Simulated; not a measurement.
# O8Se4, r2SCAN: a self-consistent calculation at fixed positions

Program: an electronic-structure code (development build), plane waves with its own PAW datasets. The cell is a slab in vacuum. It was generated, and needn't be a real material.

## Input

Lengths are in Å, energies in eV and positions fractional. Keys for the starting density, mixing and convergence are left out.

```yaml
crystal:
  lattice:
    - [5.102349, 0.0, 0.0]
    - [-0.064737, 4.418582, 0.0]
    - [0.0, 0.0, 19.094394]
  atoms:
    - { symbol: O, position: [0.257237, 0.13519, 0.22597] }
    - { symbol: O, position: [0.74486, 0.867546, 0.032051] }
    - { symbol: O, position: [0.741759, 0.142245, 0.226467] }
    - { symbol: O, position: [0.245573, 0.841032, 0.028847] }
    - { symbol: O, position: [0.508015, 0.604978, 0.27634] }
    - { symbol: O, position: [0.48808, 0.362033, 0.080772] }
    - { symbol: O, position: [0.012936, 0.727614, 0.167645] }
    - { symbol: O, position: [0.031994, 0.266667, 0.353621] }
    - { symbol: Se, position: [0.503864, 0.234956, 0.291439] }
    - { symbol: Se, position: [0.50166, 0.744237, 0.094621] }
    - { symbol: Se, position: [0.99724, 0.134412, 0.044471] }
    - { symbol: Se, position: [0.033115, 0.865933, 0.240168] }
kpoints:
  mp_grid: { grid: [4, 4, 1], shift: [0.5, 0.5, 0.0] }
magnetization:
  spin_polarized: false
scf:
  occupations: { method: fermi_dirac }
  lower_state_search: "off"
hamiltonian:
  pseudopotentials: { kind: paw }
  xc: r2scan
basis:
  ecutwfc: 500
```

## Result

- Free energy: -26442.1305 eV per cell, -2203.5109 eV per atom (its zero depends on the PAW datasets)
- Energy extrapolated to zero smearing: -26441.9402 eV per cell
- Valence electrons: 112
- k-points at the start of the run: 8
- Spin: not polarised

Electrons near each atom are the smooth valence density's integral over a sphere (radii in Å: O 0.95, Se 1.40). The spheres may overlap, only waves up to 11 Å⁻¹ are summed, and the values aren't ionic charges.

| Atom | Electrons |
|---|---|
| O 1 | 5.90 |
| O 2 | 5.79 |
| O 3 | 5.71 |
| O 4 | 5.67 |
| O 5 | 5.74 |
| O 6 | 5.67 |
| O 7 | 5.96 |
| O 8 | 5.23 |
| Se 9 | 16.22 |
| Se 10 | 15.92 |
| Se 11 | 15.41 |
| Se 12 | 17.09 |

Long-wave Fourier components of the smooth valence density, as its integral over the cell times exp(-iG·r), in electrons:

| h k l | d, Å | Re | Im |
|---|---|---|---|
| 0 0 1 | 19.094 | 42.1 | -76.9 |
| 0 0 2 | 9.547 | -17.0 | -26.6 |
| 0 0 3 | 6.365 | 20.9 | 0.94 |
| 1 0 0 | 5.102 | -0.81 | -3.72 |
| 1 0 1 | 4.929 | -1.75 | 3.21 |
| 1 0 -1 | 4.929 | 4.85 | -3.06 |
| 0 0 4 | 4.774 | 26.8 | -36.3 |
| 1 0 2 | 4.500 | 3.64 | 2.98 |
| 1 0 -2 | 4.500 | 3.32 | 1.98 |
| 0 1 0 | 4.419 | 21.9 | -0.58 |
| 0 1 1 | 4.305 | 9.81 | 1.00 |
| 0 1 -1 | 4.305 | 15.7 | 26.1 |
| 0 1 2 | 4.010 | 18.9 | -0.26 |
| 0 1 -2 | 4.010 | -19.4 | 13.7 |

This state isn't known to be the ground state.
